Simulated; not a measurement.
# As6Ta2O2, a composed functional: a self-consistent calculation at fixed positions

Program: an electronic-structure code (development build), plane waves with its own PAW datasets. The cell is a known structure type with other elements put in, then strained and with its atoms displaced. It was generated, and needn't be a real material.

## Input

Lengths are in Å, energies in eV and positions fractional. Keys for the starting density, mixing and convergence are left out.

```yaml
crystal:
  lattice:
    - [3.076891, 5.315198, -0.015058]
    - [-3.007113, 5.274912, -0.021728]
    - [0.005937, -0.0189, 5.412088]
  atoms:
    - { symbol: As, position: [0.151881, 0.155265, 0.272871] }
    - { symbol: As, position: [0.801497, 0.334356, 0.740095] }
    - { symbol: As, position: [0.63888, 0.178784, 0.268778] }
    - { symbol: As, position: [0.841932, 0.814374, 0.750514] }
    - { symbol: As, position: [0.175909, 0.68169, 0.224523] }
    - { symbol: As, position: [0.329637, 0.831377, 0.75089] }
    - { symbol: Ta, position: [0.65837, 0.666671, 0.24473] }
    - { symbol: Ta, position: [0.363255, 0.301195, 0.752954] }
    - { symbol: O, position: [0.003579, 0.011659, 0.980353] }
    - { symbol: O, position: [0.991747, 0.006518, 0.495107] }
kpoints:
  mp_grid: { grid: [4, 4, 4], shift: [0.0, 0.5, 0.0] }
magnetization:
  spin_polarized: false
scf:
  occupations: { method: fermi_dirac, width: 0.0219 }
  lower_state_search: "off"
hamiltonian:
  pseudopotentials: { kind: paw }
  xc:
    exchange: { pbe: { weight: 1.0, kappa: 0.814, mu: 0.1056 } }
    correlation: pbe
basis:
  ecutwfc: 420
```

## Result

- Free energy: -49421.7165 eV per cell, -4942.1716 eV per atom (its zero depends on the PAW datasets)
- Energy extrapolated to zero smearing: -49421.7117 eV per cell
- Valence electrons: 128
- k-points at the start of the run: 32
- Spin: not polarised

Electrons near each atom are the smooth valence density's integral over a sphere (radii in Å: As 1.40, Ta 1.40, O 0.95). The spheres may overlap, only waves up to 11 Å⁻¹ are summed, and the values aren't ionic charges.

| Atom | Electrons |
|---|---|
| As 1 | 13.96 |
| As 2 | 13.95 |
| As 3 | 13.86 |
| As 4 | 13.83 |
| As 5 | 13.88 |
| As 6 | 13.91 |
| Ta 7 | 10.73 |
| Ta 8 | 10.75 |
| O 9 | 5.61 |
| O 10 | 5.63 |

Long-wave Fourier components of the smooth valence density, as its integral over the cell times exp(-iG·r), in electrons:

| h k l | d, Å | Re | Im |
|---|---|---|---|
| 0 0 1 | 5.412 | -1.52 | 0.87 |
| 1 0 0 | 5.305 | 8.47 | 0.59 |
| 1 1 0 | 5.295 | 18.0 | -0.93 |
| 0 1 0 | 5.245 | 14.7 | -0.08 |
| 1 1 -1 | 3.798 | -2.62 | 2.18 |
| 1 0 -1 | 3.792 | 8.17 | -1.88 |
| 1 0 1 | 3.786 | -7.70 | -2.59 |
| 0 1 -1 | 3.777 | 3.06 | 5.10 |
| 1 1 1 | 3.772 | 3.59 | 1.00 |
| 0 1 1 | 3.756 | -7.16 | 4.56 |
| 2 1 0 | 3.071 | 1.11 | -4.95 |
| 1 -1 0 | 3.042 | 1.35 | -8.12 |
| 1 2 0 | 3.036 | 2.27 | -2.01 |
| 0 0 2 | 2.706 | -57.6 | 1.94 |

This state isn't known to be the ground state.
